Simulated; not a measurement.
# SnSi3, PBE: a self-consistent calculation at fixed positions

Program: an electronic-structure code (development build), plane waves with its own PAW datasets. The cell is a known structure type with other elements put in, at an estimated volume. It was generated, and needn't be a real material.

## Input

Lengths are in Å, energies in eV and positions fractional. Keys for the starting density, mixing and convergence are left out.

```yaml
crystal:
  lattice:
    - [4.200134, 0.0, 0.0]
    - [0.0, 4.200134, 0.0]
    - [0.0, 0.0, 4.200134]
  atoms:
    - { symbol: Sn, position: [0.0, 0.0, 0.0] }
    - { symbol: Si, position: [0.0, 0.5, 0.5] }
    - { symbol: Si, position: [0.5, 0.0, 0.5] }
    - { symbol: Si, position: [0.5, 0.5, 0.0] }
kpoints:
  mp_grid: { grid: [4, 4, 4], shift: [0.5, 0.5, 0.5] }
magnetization:
  spin_polarized: false
scf:
  occupations: { method: gaussian, width: 0.0669 }
  lower_state_search: "off"
hamiltonian:
  pseudopotentials: { kind: paw }
  xc: pbe
basis:
  ecutwfc: 420
```

## Result

- Free energy: -7928.9885 eV per cell, -1982.2471 eV per atom (its zero depends on the PAW datasets)
- Energy extrapolated to zero smearing: -7928.9797 eV per cell
- Valence electrons: 26
- k-points at the start of the run: 4
- Spin: not polarised

Electrons near each atom are the smooth valence density's integral over a sphere (radii in Å: Sn 1.40, Si 1.40). The spheres may overlap, only waves up to 11 Å⁻¹ are summed, and the values aren't ionic charges.

| Atom | Electrons |
|---|---|
| Sn 1 | 12.28 |
| Si 2 | 3.04 |
| Si 3 | 3.04 |
| Si 4 | 3.04 |

Long-wave Fourier components of the smooth valence density, as its integral over the cell times exp(-iG·r), in electrons:

| h k l | d, Å | Re | Im |
|---|---|---|---|
| 0 0 1 | 4.200 | 8.20 | 0.00 |
| 0 1 0 | 4.200 | 8.20 | 0.00 |
| 1 0 0 | 4.200 | 8.20 | 0.00 |
| 0 1 1 | 2.970 | 7.07 | 0.00 |
| 0 1 -1 | 2.970 | 7.07 | 0.00 |
| 1 0 1 | 2.970 | 7.07 | 0.00 |
| 1 0 -1 | 2.970 | 7.07 | 0.00 |
| 1 1 0 | 2.970 | 7.07 | 0.00 |
| 1 -1 0 | 2.970 | 7.07 | 0.00 |
| 1 1 1 | 2.425 | 7.79 | 0.00 |
| 1 1 -1 | 2.425 | 7.79 | 0.00 |
| 1 -1 1 | 2.425 | 7.79 | 0.00 |
| 1 -1 -1 | 2.425 | 7.79 | 0.00 |
| 0 0 2 | 2.100 | 5.79 | 0.00 |

This state isn't known to be the ground state.
